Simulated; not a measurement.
# SiSe2, r2SCAN: a self-consistent calculation at fixed positions

Program: an electronic-structure code (development build), plane waves with its own PAW datasets. The cell is a known structure type with other elements put in, then strained and with its atoms displaced. It was generated, and needn't be a real material.

## Input

Lengths are in Å, energies in eV and positions fractional. Keys for the starting density, mixing and convergence are left out.

```yaml
crystal:
  lattice:
    - [1.786027, 2.968531, -0.105063]
    - [-1.785465, 2.968206, -0.079414]
    - [-0.047288, -2.174499, 6.455212]
  atoms:
    - { symbol: Si, position: [0.988449, 0.040495, 0.00444] }
    - { symbol: Se, position: [0.253287, 0.245046, 0.753946] }
    - { symbol: Se, position: [0.727806, 0.726786, 0.242628] }
kpoints:
  mp_grid: { grid: [6, 6, 3], shift: [0.5, 0.5, 0.5] }
magnetization:
  spin_polarized: false
scf:
  occupations: { method: fermi_dirac }
  lower_state_search: "off"
hamiltonian:
  pseudopotentials: { kind: paw }
  xc: r2scan
basis:
  ecutwfc: 500
```

## Result

- Free energy: -11596.0312 eV per cell, -3865.3437 eV per atom (its zero depends on the PAW datasets)
- Energy extrapolated to zero smearing: -11596.0218 eV per cell
- Valence electrons: 36
- k-points at the start of the run: 54
- Spin: not polarised

Electrons near each atom are the smooth valence density's integral over a sphere (radii in Å: Si 1.40, Se 1.40). The spheres may overlap, only waves up to 11 Å⁻¹ are summed, and the values aren't ionic charges.

| Atom | Electrons |
|---|---|
| Si 1 | 3.26 |
| Se 2 | 14.98 |
| Se 3 | 15.04 |

Long-wave Fourier components of the smooth valence density, as the integral over the cell of the density times exp(-iG·r), in electrons:

| h k l | d, Å | Re | Im |
|---|---|---|---|
| 0 0 1 | 6.384 | 3.95 | -0.05 |
| 0 0 2 | 3.192 | -21.4 | -0.53 |
| 0 1 0 | 3.012 | -0.30 | -0.32 |
| 1 0 0 | 2.999 | -0.78 | -0.03 |
| 1 1 -1 | 2.957 | 3.08 | 0.17 |
| 1 0 -1 | 2.951 | -20.6 | -0.95 |
| 0 1 -1 | 2.931 | -20.5 | -1.90 |
| 1 1 0 | 2.784 | -19.5 | -3.17 |
| 1 1 -2 | 2.593 | 19.9 | 2.37 |
| 0 1 1 | 2.556 | 19.7 | 1.75 |
| 1 0 1 | 2.527 | 19.6 | 1.36 |
| 1 0 -2 | 2.443 | 0.48 | 0.05 |
| 0 1 -2 | 2.413 | 0.01 | -0.12 |
| 1 1 1 | 2.277 | -2.87 | -0.56 |

This state isn't known to be the ground state.
